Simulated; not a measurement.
# Rb2Br6Sn, PBE: a self-consistent calculation at fixed positions

Program: an electronic-structure code (development build), plane waves with its own PAW datasets. The cell is a known structure type with other elements put in, at an estimated volume. It was generated, and needn't be a real material.

## Input

Lengths are in Å, energies in eV and positions fractional. Keys for the starting density, mixing and convergence are left out.

```yaml
crystal:
  lattice:
    - [0.0, 5.242596, 5.242596]
    - [5.242596, 0.0, 5.242596]
    - [5.242596, 5.242596, 0.0]
  atoms:
    - { symbol: Rb, position: [0.25, 0.25, 0.25] }
    - { symbol: Rb, position: [0.75, 0.75, 0.75] }
    - { symbol: Br, position: [0.75979, 0.24021, 0.24021] }
    - { symbol: Br, position: [0.24021, 0.75979, 0.24021] }
    - { symbol: Br, position: [0.24021, 0.75979, 0.75979] }
    - { symbol: Br, position: [0.75979, 0.24021, 0.75979] }
    - { symbol: Br, position: [0.24021, 0.24021, 0.75979] }
    - { symbol: Br, position: [0.75979, 0.75979, 0.24021] }
    - { symbol: Sn, position: [0.0, 0.0, 0.0] }
kpoints:
  mp_grid: { grid: [3, 3, 3], shift: [0.0, 0.0, 0.0] }
magnetization:
  spin_polarized: false
scf:
  occupations: { method: fermi_dirac }
  lower_state_search: "off"
hamiltonian:
  pseudopotentials: { kind: paw }
  xc: pbe
total_charge: -2
basis:
  ecutwfc: 420
```

## Result

- Free energy: -29255.3317 eV per cell, -3250.5924 eV per atom (its zero depends on the PAW datasets)
- Energy extrapolated to zero smearing: -29255.3218 eV per cell
- Valence electrons: 76
- k-points at the start of the run: 4
- Spin: not polarised

Electrons near each atom are the smooth valence density's integral over a sphere (radii in Å: Rb 1.40, Br 1.40, Sn 1.40). The spheres may overlap, only waves up to 11 Å⁻¹ are summed, and the values aren't ionic charges.

| Atom | Electrons |
|---|---|
| Rb 1 | 7.47 |
| Rb 2 | 7.47 |
| Br 3 | 6.26 |
| Br 4 | 6.26 |
| Br 5 | 6.26 |
| Br 6 | 6.26 |
| Br 7 | 6.26 |
| Br 8 | 6.26 |
| Sn 9 | 12.80 |

Long-wave Fourier components of the smooth valence density, as its integral over the cell times exp(-iG·r), in electrons:

| h k l | d, Å | Re | Im |
|---|---|---|---|
| 1 1 1 | 6.054 | 13.9 | 0.00 |
| 0 0 1 | 6.054 | 13.9 | 0.00 |
| 0 1 0 | 6.054 | 13.9 | 0.00 |
| 1 0 0 | 6.054 | 13.9 | 0.00 |
| 0 1 1 | 5.243 | 9.04 | 0.00 |
| 1 0 1 | 5.243 | 9.04 | 0.00 |
| 1 1 0 | 5.243 | 9.04 | 0.00 |
| 1 1 2 | 3.707 | 12.1 | 0.00 |
| 1 -1 0 | 3.707 | 12.1 | 0.00 |
| 0 1 -1 | 3.707 | 12.1 | 0.00 |
| 1 0 -1 | 3.707 | 12.1 | 0.00 |
| 1 2 1 | 3.707 | 12.1 | 0.00 |
| 2 1 1 | 3.707 | 12.1 | 0.00 |
| 0 2 1 | 3.161 | 8.12 | 0.00 |

This state isn't known to be the ground state.
